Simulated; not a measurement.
# PdZn, HSE06 with spin-orbit coupling: a self-consistent calculation at fixed positions

Program: an electronic-structure code (development build), plane waves with its own PAW datasets. The cell is a known structure type with other elements put in, then strained and with its atoms displaced. It was generated, and needn't be a real material.

## Input

Lengths are in Å, energies in eV and positions fractional. Keys for the starting density, mixing and convergence are left out.

```yaml
crystal:
  lattice:
    - [3.032467, -0.008796, 0.002891]
    - [-0.008796, 3.05227, -0.005875]
    - [0.002891, -0.005875, 3.03565]
  atoms:
    - { symbol: Pd, position: [0.944985, 0.072957, 0.023692] }
    - { symbol: Zn, position: [0.50273, 0.508748, 0.521171] }
kpoints:
  mp_grid: { grid: [4, 4, 4], shift: [0, 0, 0] }
magnetization:
  noncollinear: true
  spin_orbit: true
scf:
  occupations: { method: fermi_dirac }
hamiltonian:
  pseudopotentials: { kind: paw_fr }
  xc: hse06
basis:
  ecutwfc: 420
```

## Result

The hybrid ran on the mesh above. Its free energy and density were then corrected to a 6×6×6 mesh, by adding the change that a PBE run showed between the two meshes.

- Free energy: -10293.8538 eV per cell, -5146.9269 eV per atom (its zero depends on the PAW datasets)
- Valence electrons: 30
- k-points at the start of the run: 36
- Spin: spinor wavefunctions, with every site's spin moment under 0.01 μB

Electrons near each atom are the smooth valence density's integral over a sphere (radii in Å: Pd 1.40, Zn 1.40). The spheres may overlap, only waves up to 11 Å⁻¹ are summed, and the values aren't ionic charges.

| Atom | Electrons |
|---|---|
| Pd 1 | 17.50 |
| Zn 2 | 11.51 |

Long-wave Fourier components of the smooth valence density, as its integral over the cell times exp(-iG·r), in electrons:

| h k l | d, Å | Re | Im |
|---|---|---|---|
| 0 1 0 | 3.052 | 2.09 | -4.80 |
| 0 0 1 | 3.036 | 3.24 | -0.62 |
| 1 0 0 | 3.032 | 2.59 | 4.17 |
| 1 -1 0 | 2.158 | 12.5 | 6.19 |
| 0 1 -1 | 2.156 | 14.6 | -1.98 |
| 0 1 1 | 2.148 | 13.4 | -5.94 |
| 1 0 1 | 2.147 | 14.7 | 0.59 |
| 1 1 0 | 2.145 | 14.9 | -1.41 |
| 1 0 -1 | 2.143 | 13.9 | 4.67 |
| 1 -1 1 | 1.762 | -0.98 | 4.20 |
| 1 -1 -1 | 1.755 | -2.21 | 3.87 |
| 1 1 -1 | 1.753 | 0.21 | -0.13 |
| 1 1 1 | 1.751 | 0.11 | -0.36 |
| 0 2 0 | 1.526 | 7.63 | -4.03 |

This state isn't known to be the ground state.
